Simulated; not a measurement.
# CuCoGe2O7, a composed functional: a self-consistent calculation at fixed positions

Program: an electronic-structure code (development build), plane waves with its own PAW datasets. The cell is a known structure type with other elements put in, at an estimated volume, with no exact symmetry. It was generated, and needn't be a real material.

## Input

Lengths are in Å, energies in eV and positions fractional. Keys for the starting density, mixing and convergence are left out.

```yaml
crystal:
  lattice:
    - [1.714177, -4.165541, 0.0]
    - [2.618683, 2.083056, 4.142014]
    - [-2.595658, -2.082485, 4.142014]
  atoms:
    - { symbol: Cu, position: [0.7229, 0.9193, 0.5309] }
    - { symbol: Co, position: [0.7262, 0.2909, 0.905] }
    - { symbol: Ge, position: [0.312, 0.403, 0.425] }
    - { symbol: Ge, position: [0.134, 0.809, 0.019] }
    - { symbol: O, position: [0.005, 0.249, 0.598] }
    - { symbol: O, position: [0.481, 0.265, 0.261] }
    - { symbol: O, position: [0.507, 0.54, 0.583] }
    - { symbol: O, position: [0.222, 0.533, 0.15] }
    - { symbol: O, position: [0.447, 0.995, 0.846] }
    - { symbol: O, position: [0.963, 0.659, 0.87] }
    - { symbol: O, position: [0.94, 0.973, 0.145] }
kpoints:
  mp_grid: { grid: [4, 4, 4], shift: [0.0, 0.0, 0.0] }
magnetization:
  spin_polarized: false
scf:
  occupations: { method: gaussian, width: 0.0141 }
  lower_state_search: "off"
hamiltonian:
  pseudopotentials: { kind: paw }
  xc:
    exchange: { pbe: { weight: 1.0, kappa: 0.963, mu: 0.2645 } }
    correlation: pbe
basis:
  ecutwfc: 420
```

## Result

- Free energy: -24408.5959 eV per cell, -2218.9633 eV per atom (its zero depends on the PAW datasets)
- Energy extrapolated to zero smearing: -24408.5948 eV per cell
- Valence electrons: 106
- k-points at the start of the run: 36
- Spin: not polarised

Electrons near each atom are the smooth valence density's integral over a sphere (radii in Å: Cu 1.40, Co 1.39, Ge 1.40, O 0.95). The spheres may overlap, only waves up to 11 Å⁻¹ are summed, and the values aren't ionic charges.

| Atom | Electrons |
|---|---|
| Cu 1 | 18.41 |
| Co 2 | 16.62 |
| Ge 3 | 18.93 |
| Ge 4 | 18.55 |
| O 5 | 6.02 |
| O 6 | 6.05 |
| O 7 | 5.94 |
| O 8 | 6.06 |
| O 9 | 5.92 |
| O 10 | 6.04 |
| O 11 | 5.95 |

Long-wave Fourier components of the smooth valence density, as its integral over the cell times exp(-iG·r), in electrons:

| h k l | d, Å | Re | Im |
|---|---|---|---|
| 0 1 0 | 5.074 | 2.32 | -4.69 |
| 0 0 1 | 5.062 | 0.79 | 5.05 |
| 1 0 0 | 4.324 | -0.94 | 7.21 |
| 0 1 1 | 4.142 | 0.58 | 9.23 |
| 1 -1 0 | 3.722 | -0.42 | 6.35 |
| 1 0 1 | 3.721 | -2.38 | -5.15 |
| 0 1 -1 | 3.204 | 0.46 | -0.27 |
| 1 -1 1 | 3.008 | -29.0 | -49.3 |
| 1 1 1 | 2.994 | 39.3 | -8.94 |
| 1 -1 -1 | 2.989 | -33.5 | -21.1 |
| 1 1 0 | 2.983 | 10.6 | 29.5 |
| 1 0 -1 | 2.978 | 31.2 | -4.75 |
| 0 2 1 | 2.538 | -15.0 | -14.1 |
| 0 2 0 | 2.537 | -0.88 | 25.9 |

This state isn't known to be the ground state.
